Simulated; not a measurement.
# Bi2TiO4Lu, PBE: a self-consistent calculation at fixed positions

Program: an electronic-structure code (development build), plane waves with its own PAW datasets. The cell is a known structure type with other elements put in, at an estimated volume. It was generated, and needn't be a real material.

## Input

Lengths are in Å, energies in eV and positions fractional. Keys for the starting density, mixing and convergence are left out.

```yaml
crystal:
  lattice:
    - [3.628324, 0.0, 0.0]
    - [0.0, 3.628324, 0.0]
    - [0.0, 0.0, 8.945012]
  atoms:
    - { symbol: Bi, position: [0.5, 0.5, 0.7428] }
    - { symbol: Bi, position: [0.5, 0.5, 0.2572] }
    - { symbol: Ti, position: [0.0, 0.0, 0.5] }
    - { symbol: O, position: [0.5, 0.0, 0.86] }
    - { symbol: O, position: [0.0, 0.5, 0.86] }
    - { symbol: O, position: [0.5, 0.0, 0.14] }
    - { symbol: O, position: [0.0, 0.5, 0.14] }
    - { symbol: Lu, position: [0.0, 0.0, 0.0] }
kpoints:
  mp_grid: { grid: [5, 5, 2], shift: [0.5, 0.5, 0.0] }
magnetization:
  spin_polarized: false
scf:
  occupations: { method: fermi_dirac }
  lower_state_search: "off"
hamiltonian:
  pseudopotentials: { kind: paw }
  xc: pbe
basis:
  ecutwfc: 420
```

## Result

- Free energy: -44292.6302 eV per cell, -5536.5788 eV per atom (its zero depends on the PAW datasets)
- Energy extrapolated to zero smearing: -44292.5014 eV per cell
- Valence electrons: 91
- k-points at the start of the run: 12
- Spin: not polarised

Electrons near each atom are the smooth valence density's integral over a sphere (radii in Å: Bi 1.40, Ti 1.40, O 0.95, Lu 1.40). The spheres may overlap, only waves up to 11 Å⁻¹ are summed, and the values aren't ionic charges.

| Atom | Electrons |
|---|---|
| Bi 1 | 13.13 |
| Bi 2 | 13.13 |
| Ti 3 | 10.53 |
| O 4 | 5.87 |
| O 5 | 5.87 |
| O 6 | 5.87 |
| O 7 | 5.87 |
| Lu 8 | 23.46 |

Long-wave Fourier components of the smooth valence density, as its integral over the cell times exp(-iG·r), in electrons:

| h k l | d, Å | Re | Im |
|---|---|---|---|
| 0 0 1 | 8.945 | 26.1 | 0.00 |
| 0 0 2 | 4.473 | 4.49 | 0.00 |
| 0 1 0 | 3.628 | 8.65 | 0.00 |
| 1 0 0 | 3.628 | 8.65 | 0.00 |
| 0 1 1 | 3.362 | 11.4 | 0.00 |
| 0 1 -1 | 3.362 | 11.4 | 0.00 |
| 1 0 1 | 3.362 | 11.4 | 0.00 |
| 1 0 -1 | 3.362 | 11.4 | 0.00 |
| 0 0 3 | 2.982 | -3.53 | 0.00 |
| 0 1 2 | 2.818 | 38.2 | 0.00 |
| 0 1 -2 | 2.818 | 38.2 | 0.00 |
| 1 0 2 | 2.818 | 38.2 | 0.00 |
| 1 0 -2 | 2.818 | 38.2 | 0.00 |
| 1 1 0 | 2.566 | 18.7 | 0.00 |

This state isn't known to be the ground state.
